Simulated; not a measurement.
# N2OC3H10, PBE: a self-consistent calculation at fixed positions

Program: an electronic-structure code (development build), plane waves with its own PAW datasets. The system is an isolated atom, molecule or cluster in a periodic box.

## Input

Lengths are in Å, energies in eV and positions fractional. Keys for the starting density, mixing and convergence are left out.

```yaml
crystal:
  lattice:
    - [13.013202, 0.0, 0.0]
    - [0.0, 12.543893, 0.0]
    - [0.0, 0.0, 13.987492]
  atoms:
    - { symbol: "N", position: [0.428004705, 0.402754152, 0.645168696] }
    - { symbol: O, position: [0.440599297, 0.389007709, 0.53930189] }
    - { symbol: C, position: [0.423656204, 0.484426151, 0.502471769] }
    - { symbol: C, position: [0.502215542, 0.564494483, 0.507892046] }
    - { symbol: "N", position: [0.59768598, 0.530631951, 0.458573235] }
    - { symbol: C, position: [0.578249018, 0.539101924, 0.357807474] }
    - { symbol: H, position: [0.36586315, 0.363820986, 0.661056343] }
    - { symbol: H, position: [0.493194289, 0.360976481, 0.676278596] }
    - { symbol: H, position: [0.403931456, 0.471700705, 0.423963383] }
    - { symbol: H, position: [0.347958213, 0.521686623, 0.530889659] }
    - { symbol: H, position: [0.51898006, 0.573856235, 0.584667502] }
    - { symbol: H, position: [0.477333203, 0.639023519, 0.483588943] }
    - { symbol: H, position: [0.603465935, 0.441696827, 0.474152505] }
    - { symbol: H, position: [0.525017668, 0.478527004, 0.331368878] }
    - { symbol: H, position: [0.652041787, 0.533042381, 0.323721404] }
    - { symbol: H, position: [0.548173827, 0.621723839, 0.346414695] }
kpoints:
  mp_grid: { grid: [1, 1, 1], shift: [0.0, 0.0, 0.0] }
magnetization:
  spin_polarized: false
scf:
  occupations: { method: fixed }
  lower_state_search: "off"
hamiltonian:
  pseudopotentials: { kind: paw }
  xc: pbe
basis:
  ecutwfc: 420
```

## Result

- Free energy: -2245.4309 eV per cell, -140.3394 eV per atom (its zero depends on the PAW datasets)
- Valence electrons: 38
- k-points at the start of the run: 1
- Spin: not polarised

Electrons near each atom are the smooth valence density's integral over a sphere (radii in Å: N 1.02, O 0.95, C 1.06, H 0.66). The spheres may overlap, only waves up to 11 Å⁻¹ are summed, and the values aren't ionic charges.

| Atom | Electrons |
|---|---|
| N 1 | 5.31 |
| O 2 | 5.95 |
| C 3 | 5.13 |
| C 4 | 4.90 |
| N 5 | 5.39 |
| C 6 | 4.76 |
| H 7 | 1.06 |
| H 8 | 0.85 |
| H 9 | 0.84 |
| H 10 | 0.82 |
| H 11 | 0.87 |
| H 12 | 0.94 |
| H 13 | 0.79 |
| H 14 | 0.89 |
| H 15 | 0.90 |
| H 16 | 0.85 |

Long-wave Fourier components of the smooth valence density, as its integral over the cell times exp(-iG·r), in electrons:

| h k l | d, Å | Re | Im |
|---|---|---|---|
| 0 0 1 | 13.988 | -30.8 | 0.38 |
| 1 0 0 | 13.013 | -32.8 | -1.60 |
| 0 1 0 | 12.544 | -32.7 | -3.37 |
| 1 0 1 | 9.528 | 32.6 | 1.00 |
| 1 0 -1 | 9.528 | 20.7 | 2.35 |
| 0 1 1 | 9.339 | 32.1 | 3.05 |
| 0 1 -1 | 9.339 | 21.3 | 1.44 |
| 1 1 0 | 9.031 | 23.7 | 3.57 |
| 1 -1 0 | 9.031 | 32.5 | -2.30 |
| 1 1 1 | 7.587 | -29.4 | -4.18 |
| 1 1 -1 | 7.587 | -10.0 | -1.56 |
| 1 -1 1 | 7.587 | -26.6 | 1.59 |
| 1 -1 -1 | 7.587 | -25.8 | 0.45 |
| 0 0 2 | 6.994 | 15.7 | -0.89 |

This state isn't known to be the ground state.
